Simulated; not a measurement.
# F6PtMn, r2SCAN with spin-orbit coupling: a self-consistent calculation at fixed positions

Program: an electronic-structure code (development build), plane waves with its own PAW datasets. The cell matches entry 1536610 of the Crystallography Open Database, at 1.032 times its volume per atom.

## Input

Lengths are in Å, energies in eV and positions fractional. Keys for the starting density, mixing and convergence are left out.

```yaml
crystal:
  lattice:
    - [5.144291, 0.0, 0.0]
    - [-2.572145, 4.455087, 0.0]
    - [0.0, -2.970055, 4.793923]
  atoms:
    - { symbol: F, position: [0.239, 0.888, 0.76] }
    - { symbol: F, position: [0.872, 0.111, 0.76] }
    - { symbol: F, position: [0.649, 0.521, 0.76] }
    - { symbol: F, position: [0.761, 0.112, 0.24] }
    - { symbol: F, position: [0.128, 0.889, 0.24] }
    - { symbol: F, position: [0.351, 0.479, 0.24] }
    - { symbol: Pt, position: [0.0, 0.0, 0.0] }
    - { symbol: Mn, position: [0.5, 0.0, 0.5], spin: 4.5, spin_axis: [0.0, -0.52666, 0.85008] }
kpoints:
  mp_grid: { grid: [4, 5, 4], shift: [0.5, 0.0, 0.5] }
magnetization:
  noncollinear: true
  spin_orbit: true
scf:
  occupations: { method: fermi_dirac, width: 0.014 }
hamiltonian:
  pseudopotentials: { kind: paw_fr }
  xc: r2scan
basis:
  ecutwfc: 500
```

## Result

- Free energy: -21272.5116 eV per cell, -2659.0639 eV per atom (its zero depends on the PAW datasets)
- Energy extrapolated to zero smearing: -21272.5116 eV per cell
- Valence electrons: 75
- k-points at the start of the run: 40
- Spin: spinor wavefunctions
- Total spin moment of the cell: about (0.0, -2.6, 4.2) μB

Electrons near each atom are the smooth valence density's integral over a sphere (radii in Å: F 0.96, Pt 1.40, Mn 1.40). The spheres may overlap, only waves up to 11 Å⁻¹ are summed, and the values aren't ionic charges. The spin moments are the program's own, under a smooth weight round each atom that overlaps its neighbours', so an atom can show some of a neighbour's spin and they needn't add up to the total.

| Atom | Electrons | Spin moment (x, y, z), μB |
|---|---|---|
| F 1 | 6.78 | 0.00, -0.09, 0.15 |
| F 2 | 6.78 | 0.00, -0.09, 0.15 |
| F 3 | 6.78 | 0.00, -0.09, 0.15 |
| F 4 | 6.78 | 0.00, -0.09, 0.15 |
| F 5 | 6.78 | 0.00, -0.09, 0.15 |
| F 6 | 6.78 | 0.00, -0.09, 0.15 |
| Pt 7 | 17.73 | -0.01, -0.07, 0.11 |
| Mn 8 | 14.16 | 0.00, -2.24, 3.62 |

Long-wave Fourier components of the smooth valence density, as its integral over the cell times exp(-iG·r), in electrons:

| h k l | d, Å | Re | Im |
|---|---|---|---|
| 0 0 1 | 4.794 | 4.12 | 0.00 |
| 1 0 0 | 4.256 | 3.50 | 0.00 |
| 1 -1 0 | 4.256 | 3.50 | 0.00 |
| 0 1 -1 | 4.256 | 3.50 | 0.00 |
| 0 1 0 | 3.787 | 30.4 | 0.00 |
| 1 0 -1 | 3.787 | 30.4 | 0.00 |
| 1 -1 1 | 3.787 | 30.4 | 0.00 |
| 1 0 1 | 2.798 | 14.3 | 0.00 |
| 1 -1 -1 | 2.798 | 14.3 | 0.00 |
| 0 1 -2 | 2.798 | 14.3 | 0.00 |
| 1 1 -1 | 2.572 | 5.07 | 0.00 |
| 1 -2 1 | 2.572 | 5.07 | 0.00 |
| 2 -1 0 | 2.572 | 5.07 | 0.00 |
| 0 1 1 | 2.417 | -1.48 | 0.00 |

This state isn't known to be the ground state.
